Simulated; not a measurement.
# MnCl3Cs, r2SCANh: a self-consistent calculation at fixed positions

Program: an electronic-structure code (development build), plane waves with its own PAW datasets. The cell is a known structure type with other elements put in, at an estimated volume. It was generated, and needn't be a real material.

## Input

Lengths are in Å, energies in eV and positions fractional. Keys for the starting density, mixing and convergence are left out.

```yaml
crystal:
  lattice:
    - [5.37138668, 0.0, 0.0]
    - [0.0, 5.37138668, 0.0]
    - [0.0, 0.0, 5.37138668]
  atoms:
    - { symbol: Mn, position: [0.5, 0.5, 0.5], spin: 4.5 }
    - { symbol: Cl, position: [0.0, 0.5, 0.5], spin: 0.0 }
    - { symbol: Cl, position: [0.5, 0.0, 0.5], spin: 0.0 }
    - { symbol: Cl, position: [0.5, 0.5, 0.0], spin: 0.0 }
    - { symbol: Cs, position: [0.0, 0.0, 0.0], spin: 0.0 }
kpoints:
  mp_grid: { grid: [2, 2, 2], shift: [0, 0, 0] }
magnetization:
  spin_polarized: true
scf:
  occupations: { method: fermi_dirac, width: 0.0104 }
hamiltonian:
  pseudopotentials: { kind: paw }
  xc: r2scanh
basis:
  ecutwfc: 500
```

## Result

The hybrid ran on the mesh above. Its free energy and density were then corrected to a 4×4×4 mesh, by adding the change that an r2SCAN run showed between the two meshes.

- Free energy: -12849.5174 eV per cell, -2569.9035 eV per atom (its zero depends on the PAW datasets)
- Valence electrons: 45
- k-points at the start of the run: 4
- Spin: collinear
- Total spin moment of the cell: about 5.0 μB

Electrons near each atom are the smooth valence density's integral over a sphere (radii in Å: Mn 1.40, Cl 1.28, Cs 1.40). The spheres may overlap, only waves up to 11 Å⁻¹ are summed, and the values aren't ionic charges. The spin moments are the program's own, from other spheres that don't overlap.

| Atom | Electrons | Spin moment, μB |
|---|---|---|
| Mn 1 | 13.52 | 4.64 |
| Cl 2 | 6.22 | 0.04 |
| Cl 3 | 6.22 | 0.04 |
| Cl 4 | 6.22 | 0.04 |
| Cs 5 | 6.67 | 0.00 |

Long-wave Fourier components of the smooth valence density, as the integral over the cell of the density times exp(-iG·r), in electrons:

| h k l | d, Å | Re | Im |
|---|---|---|---|
| 0 0 1 | 5.371 | -12.5 | 0.00 |
| 0 1 0 | 5.371 | -12.5 | 0.00 |
| 1 0 0 | 5.371 | -12.5 | 0.00 |
| 0 1 1 | 3.798 | 11.1 | 0.00 |
| 0 1 -1 | 3.798 | 11.1 | 0.00 |
| 1 0 1 | 3.798 | 11.1 | 0.00 |
| 1 0 -1 | 3.798 | 11.1 | 0.00 |
| 1 1 0 | 3.798 | 11.1 | 0.00 |
| 1 -1 0 | 3.798 | 11.1 | 0.00 |
| 1 1 1 | 3.101 | 3.86 | 0.00 |
| 1 1 -1 | 3.101 | 3.86 | 0.00 |
| 1 -1 1 | 3.101 | 3.86 | 0.00 |
| 1 -1 -1 | 3.101 | 3.86 | 0.00 |
| 0 0 2 | 2.686 | 20.7 | 0.00 |

This state isn't known to be the ground state. The atoms' spin moments are those before the correction to the finer mesh.
